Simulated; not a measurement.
# Cs2FeF6Na, r2SCAN: a self-consistent calculation at fixed positions

Program: an electronic-structure code (development build), plane waves with its own PAW datasets. The cell is strained, with displaced atoms. It was generated, and needn't be a real material.

## Input

Lengths are in Å, energies in eV and positions fractional. Keys for the starting density, mixing and convergence are left out.

```yaml
crystal:
  lattice:
    - [-0.002414, 4.284599, 4.282397]
    - [4.278699, -0.001332, 4.281315]
    - [4.278181, 4.282999, -0.000814]
  atoms:
    - { symbol: Cs, position: [0.252433, 0.243501, 0.257103] }
    - { symbol: Cs, position: [0.742033, 0.746753, 0.762458] }
    - { symbol: Fe, position: [0.995897, 0.000616, 0.007157] }
    - { symbol: F, position: [0.775327, 0.225013, 0.225277] }
    - { symbol: F, position: [0.220744, 0.779994, 0.221894] }
    - { symbol: F, position: [0.222796, 0.768223, 0.781325] }
    - { symbol: F, position: [0.781752, 0.212615, 0.778385] }
    - { symbol: F, position: [0.216505, 0.226169, 0.771176] }
    - { symbol: F, position: [0.782055, 0.777931, 0.215604] }
    - { symbol: Na, position: [0.491159, 0.513113, 0.503271] }
kpoints:
  mp_grid: { grid: [4, 4, 4], shift: [0.0, 0.5, 0.5] }
magnetization:
  spin_polarized: true
  magnetic_field: -202.87
scf:
  occupations: { method: fermi_dirac }
hamiltonian:
  pseudopotentials: { kind: paw }
  xc: r2scan
basis:
  ecutwfc: 500
```

## Result

- Free energy: -22216.7462 eV per cell, -2221.6746 eV per atom (its zero depends on the PAW datasets)
- Energy extrapolated to zero smearing: -22216.7462 eV per cell
- Valence electrons: 85
- k-points at the start of the run: 32
- Spin: collinear
- Total spin moment of the cell: about -5.0 μB

Electrons near each atom are the smooth valence density's integral over a sphere (radii in Å: Cs 1.40, Fe 1.40, F 0.96, Na 1.40). The spheres may overlap, only waves up to 11 Å⁻¹ are summed, and the values aren't ionic charges. The spin moments are the program's own, from other spheres that don't overlap.

| Atom | Electrons | Spin moment, μB |
|---|---|---|
| Cs 1 | 6.73 | 0.00 |
| Cs 2 | 6.73 | 0.00 |
| Fe 3 | 16.37 | -3.96 |
| F 4 | 6.76 | -0.11 |
| F 5 | 6.77 | -0.11 |
| F 6 | 6.76 | -0.09 |
| F 7 | 6.76 | -0.10 |
| F 8 | 6.76 | -0.10 |
| F 9 | 6.77 | -0.11 |
| Na 10 | 8.31 | 0.00 |

Long-wave Fourier components of the smooth valence density, as the integral over the cell of the density times exp(-iG·r), in electrons:

| h k l | d, Å | Re | Im |
|---|---|---|---|
| 1 0 0 | 4.947 | 12.7 | -0.10 |
| 0 1 0 | 4.945 | 12.5 | 0.66 |
| 0 0 1 | 4.944 | 12.8 | -0.38 |
| 1 1 1 | 4.943 | 12.3 | 0.20 |
| 1 0 1 | 4.285 | 23.7 | 0.96 |
| 1 1 0 | 4.282 | 23.7 | 0.24 |
| 0 1 1 | 4.280 | 23.4 | -0.45 |
| 1 -1 0 | 3.029 | 14.1 | 1.85 |
| 2 1 1 | 3.029 | 14.3 | -0.21 |
| 0 1 -1 | 3.029 | 14.2 | 1.39 |
| 1 0 -1 | 3.028 | 14.1 | 1.80 |
| 1 1 2 | 3.027 | 13.9 | -0.82 |
| 1 2 1 | 3.026 | 13.8 | -1.15 |
| 2 0 1 | 2.584 | 2.70 | -0.32 |

This state isn't known to be the ground state.
